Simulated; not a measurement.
# KF5ClPtBr2, PBEsol: a self-consistent calculation at fixed positions

Program: an electronic-structure code (development build), plane waves with its own PAW datasets. The cell is a crystal's, with a point defect. It was generated, and needn't be a real material.

## Input

Lengths are in Å, energies in eV and positions fractional. Keys for the starting density, mixing and convergence are left out.

```yaml
crystal:
  lattice:
    - [-0.048994, 4.277439, 4.488741]
    - [4.194067, -0.254365, 4.694112]
    - [3.834779, 4.123522, 0.104922]
  atoms:
    - { symbol: K, position: [0.521524, 0.491834, 0.493233] }
    - { symbol: F, position: [0.780608, 0.215327, 0.233343] }
    - { symbol: Cl, position: [0.23125, 0.78055, 0.21666] }
    - { symbol: F, position: [0.199093, 0.798732, 0.79699] }
    - { symbol: F, position: [0.805316, 0.222008, 0.775383] }
    - { symbol: F, position: [0.219342, 0.244164, 0.766612] }
    - { symbol: F, position: [0.792998, 0.764347, 0.201018] }
    - { symbol: Pt, position: [0.987243, 0.989279, 0.03651] }
    - { symbol: Br, position: [0.218609, 0.268282, 0.269959] }
    - { symbol: Br, position: [0.744741, 0.741096, 0.728687] }
kpoints:
  mp_grid: { grid: [4, 4, 4], shift: [0.5, 0.5, 0.5] }
magnetization:
  spin_polarized: false
scf:
  occupations: { method: fermi_dirac, width: 0.0371 }
  lower_state_search: "off"
hamiltonian:
  pseudopotentials: { kind: paw }
  xc: pbesol
total_charge: 1
basis:
  ecutwfc: 420
```

## Result

- Free energy: -24432.2930 eV per cell, -2443.2293 eV per atom (its zero depends on the PAW datasets)
- Energy extrapolated to zero smearing: -24432.2716 eV per cell
- Valence electrons: 82
- k-points at the start of the run: 32
- Spin: not polarised

Electrons near each atom are the smooth valence density's integral over a sphere (radii in Å: K 1.40, F 0.96, Cl 1.28, Pt 1.40, Br 1.40). The spheres may overlap, only waves up to 11 Å⁻¹ are summed, and the values aren't ionic charges.

| Atom | Electrons |
|---|---|
| K 1 | 8.03 |
| F 2 | 6.87 |
| Cl 3 | 6.90 |
| F 4 | 6.85 |
| F 5 | 6.66 |
| F 6 | 6.52 |
| F 7 | 6.62 |
| Pt 8 | 18.92 |
| Br 9 | 5.62 |
| Br 10 | 5.67 |

Long-wave Fourier components of the smooth valence density, as its integral over the cell times exp(-iG·r), in electrons:

| h k l | d, Å | Re | Im |
|---|---|---|---|
| 0 1 0 | 5.274 | 12.9 | -0.59 |
| 1 0 0 | 4.955 | 17.1 | 3.10 |
| 1 1 1 | 4.856 | 15.0 | -0.06 |
| 0 0 1 | 4.692 | 12.7 | -2.12 |
| 1 1 0 | 4.529 | 22.8 | 0.27 |
| 1 0 1 | 4.311 | 25.7 | -1.90 |
| 0 1 1 | 4.018 | 22.8 | 1.28 |
| 0 1 -1 | 3.150 | 13.5 | 4.66 |
| 1 2 1 | 3.117 | 10.1 | 0.26 |
| 2 1 1 | 3.096 | 14.4 | 2.58 |
| 1 -1 0 | 3.091 | 14.6 | 0.35 |
| 1 0 -1 | 2.905 | 9.19 | 1.35 |
| 1 1 2 | 2.807 | 12.0 | 1.75 |
| 1 2 0 | 2.788 | 5.29 | 0.38 |

This state isn't known to be the ground state.
